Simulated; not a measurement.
# Ba2CaOsO6, PBE: a self-consistent calculation at fixed positions

Program: an electronic-structure code (development build), plane waves with its own PAW datasets. The cell matches entry 1529019 of the Crystallography Open Database, at 0.997 times its volume per atom.

## Input

Lengths are in Å, energies in eV and positions fractional. Keys for the starting density, mixing and convergence are left out.

```yaml
crystal:
  lattice:
    - [0.0, 4.175269, 4.175269]
    - [4.175269, 0.0, 4.175269]
    - [4.175269, 4.175269, 0.0]
  atoms:
    - { symbol: Ba, position: [0.25, 0.25, 0.25] }
    - { symbol: Ba, position: [0.75, 0.75, 0.75] }
    - { symbol: Ca, position: [0.5, 0.5, 0.5] }
    - { symbol: Os, position: [0.0, 0.0, 0.0] }
    - { symbol: O, position: [0.767, 0.233, 0.233] }
    - { symbol: O, position: [0.233, 0.767, 0.233] }
    - { symbol: O, position: [0.233, 0.767, 0.767] }
    - { symbol: O, position: [0.767, 0.233, 0.767] }
    - { symbol: O, position: [0.233, 0.233, 0.767] }
    - { symbol: O, position: [0.767, 0.767, 0.233] }
kpoints:
  mp_grid: { grid: [4, 4, 4], shift: [0.0, 0.0, 0.0] }
magnetization:
  spin_polarized: false
scf:
  occupations: { method: gaussian, width: 0.0512 }
  lower_state_search: "off"
hamiltonian:
  pseudopotentials: { kind: paw }
  xc: pbe
basis:
  ecutwfc: 420
```

## Result

- Free energy: -28513.0347 eV per cell, -2851.3035 eV per atom (its zero depends on the PAW datasets)
- Energy extrapolated to zero smearing: -28513.0255 eV per cell
- Valence electrons: 82
- k-points at the start of the run: 8
- Spin: not polarised

Electrons near each atom are the smooth valence density's integral over a sphere (radii in Å: Ba 1.40, Ca 1.40, Os 1.40, O 0.95). The spheres may overlap, only waves up to 11 Å⁻¹ are summed, and the values aren't ionic charges.

| Atom | Electrons |
|---|---|
| Ba 1 | 7.37 |
| Ba 2 | 7.37 |
| Ca 3 | 8.93 |
| Os 4 | 15.63 |
| O 5 | 5.69 |
| O 6 | 5.69 |
| O 7 | 5.69 |
| O 8 | 5.69 |
| O 9 | 5.69 |
| O 10 | 5.69 |

Long-wave Fourier components of the smooth valence density, as its integral over the cell times exp(-iG·r), in electrons:

| h k l | d, Å | Re | Im |
|---|---|---|---|
| 0 0 1 | 4.821 | 8.10 | 0.00 |
| 0 1 0 | 4.821 | 8.10 | 0.00 |
| 1 0 0 | 4.821 | 8.10 | 0.00 |
| 1 1 1 | 4.821 | 8.10 | 0.00 |
| 0 1 1 | 4.175 | 18.3 | 0.00 |
| 1 0 1 | 4.175 | 18.3 | 0.00 |
| 1 1 0 | 4.175 | 18.3 | 0.00 |
| 0 1 -1 | 2.952 | 12.4 | 0.00 |
| 1 0 -1 | 2.952 | 12.4 | 0.00 |
| 1 1 2 | 2.952 | 12.4 | 0.00 |
| 1 2 1 | 2.952 | 12.4 | 0.00 |
| 1 -1 0 | 2.952 | 12.4 | 0.00 |
| 2 1 1 | 2.952 | 12.4 | 0.00 |
| 0 1 2 | 2.518 | 1.60 | 0.00 |

This state isn't known to be the ground state.
